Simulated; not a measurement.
# Ni4P4Tm2, PBE: a self-consistent calculation at fixed positions

Program: an electronic-structure code (development build), plane waves with its own PAW datasets. The cell is disordered. It was generated, and needn't be a real material.

## Input

Lengths are in Å, energies in eV and positions fractional. Keys for the starting density, mixing and convergence are left out.

```yaml
crystal:
  lattice:
    - [4.640058, -0.035136, 0.74877]
    - [-0.263233, 5.785026, -0.83841]
    - [0.647851, -0.073241, 5.222108]
  atoms:
    - { symbol: Ni, position: [0.653922, 0.592127, 0.418261] }
    - { symbol: Ni, position: [0.536788, 0.48941, 0.026749] }
    - { symbol: Ni, position: [0.105269, 0.686977, 0.14957] }
    - { symbol: Ni, position: [0.054406, 0.635385, 0.712867] }
    - { symbol: P, position: [0.689664, 0.140524, 0.264859] }
    - { symbol: P, position: [0.703635, 0.281352, 0.642407] }
    - { symbol: P, position: [0.035141, 0.029786, 0.394644] }
    - { symbol: P, position: [0.302357, 0.332219, 0.381494] }
    - { symbol: Tm, position: [0.113203, 0.23061, 0.860828] }
    - { symbol: Tm, position: [0.579175, 0.898643, 0.855653] }
kpoints:
  mp_grid: { grid: [4, 3, 4], shift: [0.5, 0.0, 0.5] }
magnetization:
  spin_polarized: false
scf:
  occupations: { method: fermi_dirac }
  lower_state_search: "off"
hamiltonian:
  pseudopotentials: { kind: paw }
  xc: pbe
basis:
  ecutwfc: 420
```

## Result

- Free energy: -52202.4543 eV per cell, -5220.2454 eV per atom (its zero depends on the PAW datasets)
- Energy extrapolated to zero smearing: -52202.0866 eV per cell
- Valence electrons: 138
- k-points at the start of the run: 24
- Spin: not polarised

Electrons near each atom are the smooth valence density's integral over a sphere (radii in Å: Ni 1.38, P 1.39, Tm 1.40). The spheres may overlap, only waves up to 11 Å⁻¹ are summed, and the values aren't ionic charges.

| Atom | Electrons |
|---|---|
| Ni 1 | 18.00 |
| Ni 2 | 18.26 |
| Ni 3 | 17.92 |
| Ni 4 | 17.72 |
| P 5 | 5.63 |
| P 6 | 5.62 |
| P 7 | 5.48 |
| P 8 | 5.60 |
| Tm 9 | 21.44 |
| Tm 10 | 21.29 |

Long-wave Fourier components of the smooth valence density, as its integral over the cell times exp(-iG·r), in electrons:

| h k l | d, Å | Re | Im |
|---|---|---|---|
| 0 1 0 | 5.772 | -25.4 | 17.0 |
| 0 0 1 | 4.998 | 24.6 | 17.4 |
| 1 0 0 | 4.510 | 0.70 | 0.59 |
| 0 1 -1 | 4.087 | -3.16 | -17.4 |
| 1 0 1 | 3.921 | -0.34 | -5.12 |
| 1 -1 0 | 3.609 | 7.86 | 3.21 |
| 0 1 1 | 3.530 | 11.6 | 9.93 |
| 1 1 0 | 3.502 | -9.19 | -2.81 |
| 1 -1 1 | 3.481 | -22.5 | 5.94 |
| 1 1 1 | 3.048 | 4.29 | -25.0 |
| 1 0 -1 | 2.971 | -8.97 | -19.8 |
| 0 2 0 | 2.886 | -4.24 | -22.5 |
| 1 1 -1 | 2.716 | -4.28 | 31.5 |
| 0 2 -1 | 2.675 | 6.95 | 22.8 |

This state isn't known to be the ground state.
